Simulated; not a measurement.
# W7Be4Te, r2SCAN: a self-consistent calculation at fixed positions

Program: an electronic-structure code (development build), plane waves with its own PAW datasets. The cell is disordered. It was generated, and needn't be a real material.

## Input

Lengths are in Å, energies in eV and positions fractional. Keys for the starting density, mixing and convergence are left out.

```yaml
crystal:
  lattice:
    - [5.473271, 0.282808, 0.140773]
    - [0.362563, 5.114227, -0.147133]
    - [0.832425, -0.619889, 6.585755]
  atoms:
    - { symbol: W, position: [0.448844, 0.800374, 0.54585] }
    - { symbol: W, position: [0.323082, 0.879824, 0.981656] }
    - { symbol: W, position: [0.88715, 0.154084, 0.173071] }
    - { symbol: W, position: [0.714216, 0.505068, 0.934317] }
    - { symbol: W, position: [0.616035, 0.282468, 0.553129] }
    - { symbol: W, position: [0.147257, 0.463533, 0.398055] }
    - { symbol: W, position: [0.154062, 0.239544, 0.749822] }
    - { symbol: Be, position: [0.609531, 0.846718, 0.210008] }
    - { symbol: Be, position: [0.004888, 0.011555, 0.475623] }
    - { symbol: Be, position: [0.089471, 0.698816, 0.744863] }
    - { symbol: Be, position: [0.32125, 0.345123, 0.050687] }
    - { symbol: Te, position: [0.753685, 0.996867, 0.824769] }
kpoints:
  mp_grid: { grid: [4, 4, 3], shift: [0.0, 0.0, 0.5] }
magnetization:
  spin_polarized: false
scf:
  occupations: { method: fermi_dirac, width: 0.0678 }
  lower_state_search: "off"
hamiltonian:
  pseudopotentials: { kind: paw }
  xc: r2scan
basis:
  ecutwfc: 500
```

## Result

- Free energy: -80133.7937 eV per cell, -6677.8161 eV per atom (its zero depends on the PAW datasets)
- Energy extrapolated to zero smearing: -80133.7286 eV per cell
- Valence electrons: 122
- k-points at the start of the run: 26
- Spin: not polarised

Electrons near each atom are the smooth valence density's integral over a sphere (radii in Å: W 1.40, Be 1.31, Te 1.40). The spheres may overlap, only waves up to 11 Å⁻¹ are summed, and the values aren't ionic charges.

| Atom | Electrons |
|---|---|
| W 1 | 12.59 |
| W 2 | 12.73 |
| W 3 | 12.70 |
| W 4 | 12.74 |
| W 5 | 12.65 |
| W 6 | 12.35 |
| W 7 | 12.83 |
| Be 8 | 2.31 |
| Be 9 | 2.37 |
| Be 10 | 2.74 |
| Be 11 | 2.30 |
| Te 12 | 14.85 |

Long-wave Fourier components of the smooth valence density, as its integral over the cell times exp(-iG·r), in electrons:

| h k l | d, Å | Re | Im |
|---|---|---|---|
| 0 0 1 | 6.538 | 2.59 | 19.6 |
| 1 0 0 | 5.371 | -3.65 | 5.76 |
| 0 1 0 | 5.047 | 8.23 | -13.6 |
| 1 0 1 | 4.523 | 2.36 | 1.75 |
| 0 1 -1 | 4.278 | 11.1 | -3.31 |
| 1 1 0 | 3.965 | 6.59 | -11.7 |
| 1 0 -1 | 3.857 | 10.7 | 18.9 |
| 0 1 1 | 3.762 | 10.7 | 12.0 |
| 1 -1 0 | 3.445 | -10.7 | 19.6 |
| 1 1 1 | 3.413 | 6.45 | -18.1 |
| 1 1 -1 | 3.368 | 3.51 | -6.34 |
| 1 -1 1 | 3.325 | 9.03 | -0.82 |
| 0 0 2 | 3.269 | 10.1 | 6.79 |
| 1 0 2 | 3.017 | -20.8 | 1.48 |

This state isn't known to be the ground state.
